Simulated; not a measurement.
# Sb2I6, r2SCAN: a self-consistent calculation at fixed positions

Program: an electronic-structure code (development build), plane waves with its own PAW datasets. The cell is strained, with displaced atoms. It was generated, and needn't be a real material.

## Input

Lengths are in Å, energies in eV and positions fractional. Keys for the starting density, mixing and convergence are left out.

```yaml
crystal:
  lattice:
    - [3.798318, 6.61648, 0.04043]
    - [-3.878521, 6.662786, 0.022134]
    - [0.043776, -4.39278, 7.118899]
  atoms:
    - { symbol: Sb, position: [0.179927, 0.18224, 0.547182] }
    - { symbol: Sb, position: [0.81956, 0.822372, 0.453615] }
    - { symbol: I, position: [0.424388, 0.080672, 0.242025] }
    - { symbol: I, position: [0.739266, 0.426263, 0.23705] }
    - { symbol: I, position: [0.082542, 0.740692, 0.248164] }
    - { symbol: I, position: [0.577886, 0.921084, 0.755132] }
    - { symbol: I, position: [0.256976, 0.584912, 0.754391] }
    - { symbol: I, position: [0.920836, 0.262089, 0.762771] }
kpoints:
  mp_grid: { grid: [3, 3, 3], shift: [0.5, 0.5, 0.0] }
magnetization:
  spin_polarized: false
scf:
  occupations: { method: fermi_dirac }
  lower_state_search: "off"
hamiltonian:
  pseudopotentials: { kind: paw }
  xc: r2scan
basis:
  ecutwfc: 500
```

## Result

- Free energy: -58169.2485 eV per cell, -7271.1561 eV per atom (its zero depends on the PAW datasets)
- Energy extrapolated to zero smearing: -58169.2484 eV per cell
- Valence electrons: 132
- k-points at the start of the run: 14
- Spin: not polarised

Electrons near each atom are the smooth valence density's integral over a sphere (radii in Å: Sb 1.40, I 1.40). The spheres may overlap, only waves up to 11 Å⁻¹ are summed, and the values aren't ionic charges.

| Atom | Electrons |
|---|---|
| Sb 1 | 12.74 |
| Sb 2 | 12.76 |
| I 3 | 15.03 |
| I 4 | 15.02 |
| I 5 | 15.04 |
| I 6 | 15.03 |
| I 7 | 15.02 |
| I 8 | 15.03 |

Long-wave Fourier components of the smooth valence density, as the integral over the cell of the density times exp(-iG·r), in electrons:

| h k l | d, Å | Re | Im |
|---|---|---|---|
| 0 0 1 | 7.139 | -21.0 | 0.07 |
| 0 1 0 | 6.379 | 8.84 | 0.63 |
| 1 0 0 | 6.333 | 8.78 | -0.09 |
| 1 1 -1 | 6.324 | 7.89 | -1.78 |
| 0 1 -1 | 5.667 | -18.0 | -1.52 |
| 1 1 0 | 5.667 | -17.0 | -0.02 |
| 1 0 -1 | 5.603 | -17.8 | 0.51 |
| 0 1 1 | 4.179 | -2.50 | -0.96 |
| 1 0 1 | 4.179 | -1.82 | 1.46 |
| 1 1 -2 | 4.149 | -0.69 | -0.53 |
| 1 2 -1 | 3.855 | -15.1 | 0.90 |
| 1 -1 0 | 3.838 | -16.1 | -0.11 |
| 2 1 -1 | 3.814 | -15.0 | 0.53 |
| 1 1 1 | 3.615 | 18.3 | -1.48 |

This state isn't known to be the ground state.
